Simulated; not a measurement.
# Cr2O8V2, r2SCAN: a self-consistent calculation at fixed positions

Program: an electronic-structure code (development build), plane waves with its own PAW datasets. The cell is strained, with displaced atoms. It was generated, and needn't be a real material.

## Input

Lengths are in Å, energies in eV and positions fractional. Keys for the starting density, mixing and convergence are left out.

```yaml
crystal:
  lattice:
    - [2.80915804, 4.23235794, -0.01942984]
    - [2.81770916, -4.2381587, -0.01401128]
    - [0.03589756, 0.00394575, -6.13293207]
  atoms:
    - { symbol: Cr, position: [0.99847613, 0.00065803, 0.00258094] }
    - { symbol: Cr, position: [0.99532937, 0.99017984, 0.49464637] }
    - { symbol: O, position: [0.24429845, 0.75970698, 0.97671042] }
    - { symbol: O, position: [0.76566011, 0.2382096, 0.47905475] }
    - { symbol: O, position: [0.76061245, 0.24790091, 0.02371784] }
    - { symbol: O, position: [0.24664716, 0.77271393, 0.53284932] }
    - { symbol: O, position: [0.70997568, 0.76962025, 0.74040603] }
    - { symbol: O, position: [0.28723186, 0.22407639, 0.26437212] }
    - { symbol: O, position: [0.771059, 0.72704507, 0.2483836] }
    - { symbol: O, position: [0.23521456, 0.27352998, 0.75072781] }
    - { symbol: V, position: [0.36312688, 0.6434516, 0.74670042] }
    - { symbol: V, position: [0.62305505, 0.34281883, 0.26164105] }
kpoints:
  mp_grid: { grid: [4, 4, 3], shift: [0.5, 0.0, 0.0] }
magnetization:
  spin_polarized: false
scf:
  occupations: { method: cold, width: 0.0232 }
  lower_state_search: "off"
hamiltonian:
  pseudopotentials: { kind: paw }
  xc: r2scan
basis:
  ecutwfc: 500
```

## Result

- Free energy: -17150.0491 eV per cell, -1429.1708 eV per atom (its zero depends on the PAW datasets)
- Energy extrapolated to zero smearing: -17150.0494 eV per cell
- Valence electrons: 102
- k-points at the start of the run: 24
- Spin: not polarised

Electrons near each atom are the smooth valence density's integral over a sphere (radii in Å: Cr 1.40, O 0.95, V 1.40). The spheres may overlap, only waves up to 11 Å⁻¹ are summed, and the values aren't ionic charges.

| Atom | Electrons |
|---|---|
| Cr 1 | 13.23 |
| Cr 2 | 13.47 |
| O 3 | 5.68 |
| O 4 | 5.71 |
| O 5 | 5.65 |
| O 6 | 5.74 |
| O 7 | 5.83 |
| O 8 | 5.91 |
| O 9 | 5.72 |
| O 10 | 5.74 |
| V 11 | 15.09 |
| V 12 | 14.92 |

Long-wave Fourier components of the smooth valence density, as its integral over the cell times exp(-iG·r), in electrons:

| h k l | d, Å | Re | Im |
|---|---|---|---|
| 0 0 1 | 6.133 | -1.74 | -0.14 |
| 0 1 0 | 4.691 | 12.2 | 0.13 |
| 1 0 0 | 4.682 | 8.48 | -0.23 |
| 1 -1 0 | 4.235 | 16.9 | -0.53 |
| 0 1 1 | 3.743 | -18.3 | -1.25 |
| 1 0 1 | 3.741 | 17.6 | -0.75 |
| 0 1 -1 | 3.710 | 17.6 | 1.24 |
| 1 0 -1 | 3.703 | -16.1 | -0.07 |
| 1 -1 1 | 3.487 | -23.8 | 0.09 |
| 1 -1 -1 | 3.483 | 22.6 | 1.58 |
| 0 0 2 | 3.066 | 1.22 | 0.75 |
| 1 1 0 | 2.813 | 32.9 | 1.19 |
| 1 0 2 | 2.578 | 28.4 | 0.68 |
| 0 1 2 | 2.577 | 28.9 | 0.38 |

This state isn't known to be the ground state.
